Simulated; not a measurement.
# Ir4B4Cu4, PBE: a self-consistent calculation at fixed positions

Program: an electronic-structure code (development build), plane waves with its own PAW datasets. The cell is strained, with displaced atoms. It was generated, and needn't be a real material.

## Input

Lengths are in Å, energies in eV and positions fractional. Keys for the starting density, mixing and convergence are left out.

```yaml
crystal:
  lattice:
    - [0.000148, 4.420576, 3.305854]
    - [0.016998, -4.37624, 3.246164]
    - [5.007411, -0.031785, -3.262834]
  atoms:
    - { symbol: Ir, position: [0.682603, 0.625756, 0.275159] }
    - { symbol: Ir, position: [0.302876, 0.340719, 0.73822] }
    - { symbol: Ir, position: [0.134798, 0.584231, 0.177836] }
    - { symbol: Ir, position: [0.357967, 0.900834, 0.731966] }
    - { symbol: B, position: [0.68648, 0.296144, 0.962652] }
    - { symbol: B, position: [0.38288, 0.778384, 0.049326] }
    - { symbol: B, position: [0.501884, 0.596189, 0.560747] }
    - { symbol: B, position: [0.072888, 0.936535, 0.439202] }
    - { symbol: Cu, position: [0.845126, 0.566569, 0.744096] }
    - { symbol: Cu, position: [0.824333, 0.105609, 0.27988] }
    - { symbol: Cu, position: [0.877263, 0.030556, 0.772884] }
    - { symbol: Cu, position: [0.297292, 0.142236, 0.253584] }
kpoints:
  mp_grid: { grid: [4, 4, 4], shift: [0.5, 0.5, 0.0] }
magnetization:
  spin_polarized: false
scf:
  occupations: { method: fermi_dirac }
  lower_state_search: "off"
hamiltonian:
  pseudopotentials: { kind: paw }
  xc: pbe
basis:
  ecutwfc: 420
```

## Result

- Free energy: -74865.5964 eV per cell, -6238.7997 eV per atom (its zero depends on the PAW datasets)
- Energy extrapolated to zero smearing: -74865.5397 eV per cell
- Valence electrons: 156
- k-points at the start of the run: 32
- Spin: not polarised

Electrons near each atom are the smooth valence density's integral over a sphere (radii in Å: Ir 1.40, B 1.15, Cu 1.40). The spheres may overlap, only waves up to 11 Å⁻¹ are summed, and the values aren't ionic charges.

| Atom | Electrons |
|---|---|
| Ir 1 | 16.35 |
| Ir 2 | 16.39 |
| Ir 3 | 16.31 |
| Ir 4 | 16.49 |
| B 5 | 3.23 |
| B 6 | 3.14 |
| B 7 | 3.07 |
| B 8 | 3.67 |
| Cu 9 | 18.82 |
| Cu 10 | 18.79 |
| Cu 11 | 18.77 |
| Cu 12 | 18.65 |

Long-wave Fourier components of the smooth valence density, as its integral over the cell times exp(-iG·r), in electrons:

| h k l | d, Å | Re | Im |
|---|---|---|---|
| 0 0 1 | 5.016 | -0.32 | 1.44 |
| 1 0 0 | 4.682 | 12.1 | 3.20 |
| 1 0 -1 | 4.675 | 5.98 | -6.40 |
| 0 1 0 | 4.643 | 7.57 | -4.87 |
| 0 1 -1 | 4.619 | 2.43 | 1.98 |
| 1 -1 0 | 4.398 | 12.4 | -1.52 |
| 1 -1 -1 | 3.313 | -12.6 | 2.48 |
| 1 -1 1 | 3.300 | -4.54 | 2.11 |
| 1 1 -1 | 3.276 | -2.21 | 8.36 |
| 1 0 1 | 2.829 | -2.15 | 1.27 |
| 0 1 1 | 2.824 | -11.9 | -2.49 |
| 1 0 -2 | 2.824 | 5.61 | -9.51 |
| 0 1 -2 | 2.808 | -18.9 | -3.97 |
| 1 1 0 | 2.749 | -7.86 | -2.04 |

This state isn't known to be the ground state.
